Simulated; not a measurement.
# Pd3Zn3Y3, r2SCAN: a self-consistent calculation at fixed positions

Program: an electronic-structure code (development build), plane waves with its own PAW datasets. The cell is a known structure type with other elements put in, then strained and with its atoms displaced. It was generated, and needn't be a real material.

## Input

Lengths are in Å, energies in eV and positions fractional. Keys for the starting density, mixing and convergence are left out.

```yaml
crystal:
  lattice:
    - [3.540437, 6.263349, -0.034887]
    - [-3.548412, 6.267953, -0.005321]
    - [-0.014314, -0.011239, 3.224589]
  atoms:
    - { symbol: Pd, position: [0.001097, 0.002184, 0.477385] }
    - { symbol: Zn, position: [0.240817, 0.765679, 0.998981] }
    - { symbol: Zn, position: [0.751429, 0.996728, 0.976236] }
    - { symbol: Zn, position: [0.017784, 0.246185, 0.961915] }
    - { symbol: Pd, position: [0.318059, 0.339875, 0.989462] }
    - { symbol: Pd, position: [0.668901, 0.665681, 0.043548] }
    - { symbol: "Y", position: [0.570543, 0.428054, 0.494137] }
    - { symbol: "Y", position: [0.407905, 0.018706, 0.505871] }
    - { symbol: "Y", position: [0.003092, 0.569649, 0.49614] }
kpoints:
  mp_grid: { grid: [3, 3, 6], shift: [0.5, 0.5, 0.0] }
magnetization:
  spin_polarized: false
scf:
  occupations: { method: fermi_dirac }
  lower_state_search: "off"
hamiltonian:
  pseudopotentials: { kind: paw }
  xc: r2scan
basis:
  ecutwfc: 500
```

## Result

- Free energy: -42516.5396 eV per cell, -4724.0600 eV per atom (its zero depends on the PAW datasets)
- Energy extrapolated to zero smearing: -42516.4644 eV per cell
- Valence electrons: 123
- k-points at the start of the run: 28
- Spin: not polarised

Electrons near each atom are the smooth valence density's integral over a sphere (radii in Å: Pd 1.40, Zn 1.40, Y 1.40). The spheres may overlap, only waves up to 11 Å⁻¹ are summed, and the values aren't ionic charges.

| Atom | Electrons |
|---|---|
| Pd 1 | 17.78 |
| Zn 2 | 11.79 |
| Zn 3 | 11.65 |
| Zn 4 | 11.79 |
| Pd 5 | 17.89 |
| Pd 6 | 17.72 |
| Y 7 | 9.19 |
| Y 8 | 9.24 |
| Y 9 | 9.33 |

Long-wave Fourier components of the smooth valence density, as its integral over the cell times exp(-iG·r), in electrons:

| h k l | d, Å | Re | Im |
|---|---|---|---|
| 1 1 0 | 6.266 | 1.80 | -1.11 |
| 0 1 0 | 6.173 | 4.29 | -0.91 |
| 1 0 0 | 6.166 | 6.50 | -3.14 |
| 1 2 0 | 3.601 | 23.7 | 8.88 |
| 2 1 0 | 3.597 | 20.3 | -6.01 |
| 1 -1 0 | 3.544 | 25.0 | 7.11 |
| 0 0 1 | 3.224 | 20.9 | -0.96 |
| 2 2 0 | 3.133 | 5.06 | -0.26 |
| 0 2 0 | 3.087 | 4.72 | 0.49 |
| 2 0 0 | 3.083 | 0.13 | -3.51 |
| 1 1 -1 | 2.875 | -9.00 | 0.93 |
| 1 0 -1 | 2.870 | -11.5 | -2.40 |
| 0 1 1 | 2.863 | -4.35 | 2.30 |
| 1 1 1 | 2.859 | -13.8 | -0.74 |

This state isn't known to be the ground state.
